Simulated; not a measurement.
# N6Cr2H6, r2SCAN: a self-consistent calculation at fixed positions

Program: an electronic-structure code (development build), plane waves with its own PAW datasets. The cell is a known structure type with other elements put in, at an estimated volume. It was generated, and needn't be a real material.

## Input

Lengths are in Å, energies in eV and positions fractional. Keys for the starting density, mixing and convergence are left out.

```yaml
crystal:
  lattice:
    - [5.964052, 0.0, 0.0]
    - [-2.982026, 5.165022, 0.0]
    - [0.0, 0.0, 3.403708]
  atoms:
    - { symbol: "N", position: [0.3946, 0.3117, 0.25] }
    - { symbol: "N", position: [0.0829, 0.3946, 0.75] }
    - { symbol: "N", position: [0.6883, 0.0829, 0.25] }
    - { symbol: "N", position: [0.6054, 0.6883, 0.75] }
    - { symbol: "N", position: [0.9171, 0.6054, 0.25] }
    - { symbol: "N", position: [0.3117, 0.9171, 0.75] }
    - { symbol: Cr, position: [0.3333, 0.6667, 0.25] }
    - { symbol: Cr, position: [0.6666, 0.3333, 0.75] }
    - { symbol: H, position: [0.2754, 0.1426, 0.25] }
    - { symbol: H, position: [0.1328, 0.2754, 0.75] }
    - { symbol: H, position: [0.8574, 0.1328, 0.25] }
    - { symbol: H, position: [0.7246, 0.8574, 0.75] }
    - { symbol: H, position: [0.8672, 0.7246, 0.25] }
    - { symbol: H, position: [0.1426, 0.8672, 0.75] }
kpoints:
  mp_grid: { grid: [4, 4, 5], shift: [0.0, 0.0, 0.0] }
magnetization:
  spin_polarized: false
scf:
  occupations: { method: methfessel_paxton, width: 0.0483 }
  lower_state_search: "off"
hamiltonian:
  pseudopotentials: { kind: paw }
  xc: r2scan
basis:
  ecutwfc: 500
```

## Result

- Free energy: -9158.7680 eV per cell, -654.1977 eV per atom (its zero depends on the PAW datasets)
- Energy extrapolated to zero smearing: -9158.7687 eV per cell
- Valence electrons: 64
- k-points at the start of the run: 30
- Spin: not polarised

Electrons near each atom are the smooth valence density's integral over a sphere (radii in Å: N 1.02, Cr 1.40, H 0.66). The spheres may overlap, only waves up to 11 Å⁻¹ are summed, and the values aren't ionic charges.

| Atom | Electrons |
|---|---|
| N 1 | 4.96 |
| N 2 | 4.96 |
| N 3 | 4.96 |
| N 4 | 4.96 |
| N 5 | 4.96 |
| N 6 | 4.96 |
| Cr 7 | 13.01 |
| Cr 8 | 13.01 |
| H 9 | 1.23 |
| H 10 | 1.23 |
| H 11 | 1.23 |
| H 12 | 1.23 |
| H 13 | 1.23 |
| H 14 | 1.23 |

Long-wave Fourier components of the smooth valence density, as its integral over the cell times exp(-iG·r), in electrons:

| h k l | d, Å | Re | Im |
|---|---|---|---|
| 0 1 0 | 5.165 | -12.8 | 0.00 |
| 1 0 0 | 5.165 | -12.8 | 0.00 |
| 1 -1 0 | 5.165 | -12.8 | 0.00 |
| 1 1 0 | 2.982 | 9.76 | 0.01 |
| 1 -2 0 | 2.982 | 9.76 | 0.01 |
| 2 -1 0 | 2.982 | 9.76 | 0.01 |
| 0 1 1 | 2.842 | 9.45 | 0.00 |
| 0 1 -1 | 2.842 | -9.45 | 0.00 |
| 1 0 1 | 2.842 | -9.45 | 0.00 |
| 1 0 -1 | 2.842 | 9.45 | 0.00 |
| 1 -1 1 | 2.842 | 9.45 | 0.00 |
| 1 -1 -1 | 2.842 | -9.45 | 0.00 |
| 0 2 0 | 2.583 | -9.35 | 0.00 |
| 2 0 0 | 2.583 | -9.34 | -0.01 |

This state isn't known to be the ground state.
